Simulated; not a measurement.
# Mn8Lu4, PBE: a self-consistent calculation at fixed positions

Program: an electronic-structure code (development build), plane waves with its own PAW datasets. The cell is a known structure type with other elements put in, at an estimated volume. It was generated, and needn't be a real material.

## Input

Lengths are in Å, energies in eV and positions fractional. Keys for the starting density, mixing and convergence are left out.

```yaml
crystal:
  lattice:
    - [2.596077, 4.496536, 0.0]
    - [-2.596077, 4.496536, 0.0]
    - [0.0, 0.0, 8.527795]
  atoms:
    - { symbol: Mn, position: [0.0, 0.0, 0.0] }
    - { symbol: Mn, position: [0.0, 0.0, 0.5] }
    - { symbol: Mn, position: [0.82786, 0.82786, 0.25] }
    - { symbol: Mn, position: [0.17214, 0.65572, 0.75] }
    - { symbol: Mn, position: [0.34428, 0.82786, 0.25] }
    - { symbol: Mn, position: [0.17214, 0.17214, 0.75] }
    - { symbol: Mn, position: [0.82786, 0.34428, 0.25] }
    - { symbol: Mn, position: [0.65572, 0.17214, 0.75] }
    - { symbol: Lu, position: [0.3333, 0.3334, 0.06398] }
    - { symbol: Lu, position: [0.6666, 0.6667, 0.56398] }
    - { symbol: Lu, position: [0.3333, 0.3334, 0.43602] }
    - { symbol: Lu, position: [0.6667, 0.6667, 0.93602] }
kpoints:
  mp_grid: { grid: [4, 4, 2], shift: [0.0, 0.0, 0.5] }
magnetization:
  spin_polarized: false
scf:
  occupations: { method: cold, width: 0.0407 }
  lower_state_search: "off"
hamiltonian:
  pseudopotentials: { kind: paw }
  xc: pbe
basis:
  ecutwfc: 420
```

## Result

- Free energy: -90119.2535 eV per cell, -7509.9378 eV per atom (its zero depends on the PAW datasets)
- Energy extrapolated to zero smearing: -90119.2491 eV per cell
- Valence electrons: 220
- k-points at the start of the run: 10
- Spin: not polarised

Electrons near each atom are the smooth valence density's integral over a sphere (radii in Å: Mn 1.40, Lu 1.40). The spheres may overlap, only waves up to 11 Å⁻¹ are summed, and the values aren't ionic charges.

| Atom | Electrons |
|---|---|
| Mn 1 | 14.54 |
| Mn 2 | 14.54 |
| Mn 3 | 14.60 |
| Mn 4 | 14.60 |
| Mn 5 | 14.60 |
| Mn 6 | 14.60 |
| Mn 7 | 14.60 |
| Mn 8 | 14.60 |
| Lu 9 | 23.01 |
| Lu 10 | 23.01 |
| Lu 11 | 23.01 |
| Lu 12 | 23.01 |

Long-wave Fourier components of the smooth valence density, as its integral over the cell times exp(-iG·r), in electrons:

| h k l | d, Å | Re | Im |
|---|---|---|---|
| 0 1 0 | 4.497 | -6.61 | 0.01 |
| 1 0 0 | 4.497 | -6.60 | -0.01 |
| 1 1 0 | 4.497 | -6.60 | 0.01 |
| 0 0 2 | 4.264 | 6.91 | 0.00 |
| 0 1 1 | 3.978 | -4.24 | 0.01 |
| 0 1 -1 | 3.978 | 4.24 | -0.01 |
| 1 0 1 | 3.978 | -4.23 | 0.00 |
| 1 0 -1 | 3.978 | 4.25 | 0.01 |
| 1 1 1 | 3.978 | 4.23 | 0.00 |
| 1 1 -1 | 3.978 | -4.25 | 0.01 |
| 0 1 2 | 3.094 | -11.1 | 0.01 |
| 0 1 -2 | 3.094 | -11.1 | 0.01 |
| 1 0 2 | 3.094 | -11.1 | 0.00 |
| 1 0 -2 | 3.094 | -11.1 | -0.01 |

This state isn't known to be the ground state.
